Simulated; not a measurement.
# Sb2Au2P2Te6, a composed functional: a self-consistent calculation at fixed positions

Program: an electronic-structure code (development build), plane waves with its own PAW datasets. The cell is a known structure type with other elements put in, at an estimated volume. It was generated, and needn't be a real material.

## Input

Lengths are in Å, energies in eV and positions fractional. Keys for the starting density, mixing and convergence are left out.

```yaml
crystal:
  lattice:
    - [6.377522, 3.734552, 0.0]
    - [6.377522, -3.734552, 0.0]
    - [-2.018137, -3.734552, -7.496798]
  atoms:
    - { symbol: Sb, position: [0.0527, 0.28499, 0.76771] }
    - { symbol: Sb, position: [0.9473, 0.71501, 0.23229] }
    - { symbol: Au, position: [0.2386, 0.7614, 0.0] }
    - { symbol: Au, position: [0.7614, 0.2386, 0.0] }
    - { symbol: P, position: [0.3787, 0.0303, 0.3484] }
    - { symbol: P, position: [0.6213, 0.9697, 0.6516] }
    - { symbol: Te, position: [0.42261, 0.2355, 0.18711] }
    - { symbol: Te, position: [0.57739, 0.7645, 0.81289] }
    - { symbol: Te, position: [0.99352, 0.80697, 0.67271] }
    - { symbol: Te, position: [0.52032, 0.67919, 0.32729] }
    - { symbol: Te, position: [0.00648, 0.19303, 0.32729] }
    - { symbol: Te, position: [0.47968, 0.32081, 0.67271] }
kpoints:
  mp_grid: { grid: [3, 3, 3], shift: [0.0, 0.0, 0.5] }
magnetization:
  spin_polarized: false
scf:
  occupations: { method: fermi_dirac, width: 0.0124 }
  lower_state_search: "off"
hamiltonian:
  pseudopotentials: { kind: paw }
  xc: { exchange: { slater: 0.79, rpbe: 0.21 }, correlation: pbe }
basis:
  ecutwfc: 420
```

## Result

- Free energy: -80676.0591 eV per cell, -6723.0049 eV per atom (its zero depends on the PAW datasets)
- Energy extrapolated to zero smearing: -80676.0547 eV per cell
- Valence electrons: 174
- k-points at the start of the run: 10
- Spin: not polarised

Electrons near each atom are the smooth valence density's integral over a sphere (radii in Å: Sb 1.40, Au 1.40, P 1.39, Te 1.40). The spheres may overlap, only waves up to 11 Å⁻¹ are summed, and the values aren't ionic charges.

| Atom | Electrons |
|---|---|
| Sb 1 | 12.71 |
| Sb 2 | 12.71 |
| Au 3 | 17.86 |
| Au 4 | 17.86 |
| P 5 | 5.11 |
| P 6 | 5.11 |
| Te 7 | 14.10 |
| Te 8 | 14.10 |
| Te 9 | 14.20 |
| Te 10 | 14.20 |
| Te 11 | 14.20 |
| Te 12 | 14.20 |

Long-wave Fourier components of the smooth valence density, as its integral over the cell times exp(-iG·r), in electrons:

| h k l | d, Å | Re | Im |
|---|---|---|---|
| 0 0 1 | 7.497 | 17.3 | 0.00 |
| 0 1 0 | 6.184 | 4.66 | 0.00 |
| 1 0 -1 | 6.184 | 4.66 | 0.00 |
| 1 1 0 | 6.158 | 15.8 | 0.00 |
| 0 1 1 | 5.609 | -2.69 | 0.00 |
| 1 0 0 | 5.609 | -2.69 | 0.00 |
| 1 1 -1 | 5.513 | 27.5 | 0.00 |
| 1 1 1 | 4.248 | 13.7 | 0.00 |
| 0 1 -1 | 4.222 | 1.97 | 0.00 |
| 1 0 -2 | 4.222 | 1.97 | 0.00 |
| 0 0 2 | 3.748 | -34.5 | 0.00 |
| 1 -1 -1 | 3.735 | -23.8 | 0.00 |
| 1 0 1 | 3.701 | -5.36 | 0.00 |
| 0 1 2 | 3.701 | -5.36 | 0.00 |

This state isn't known to be the ground state.
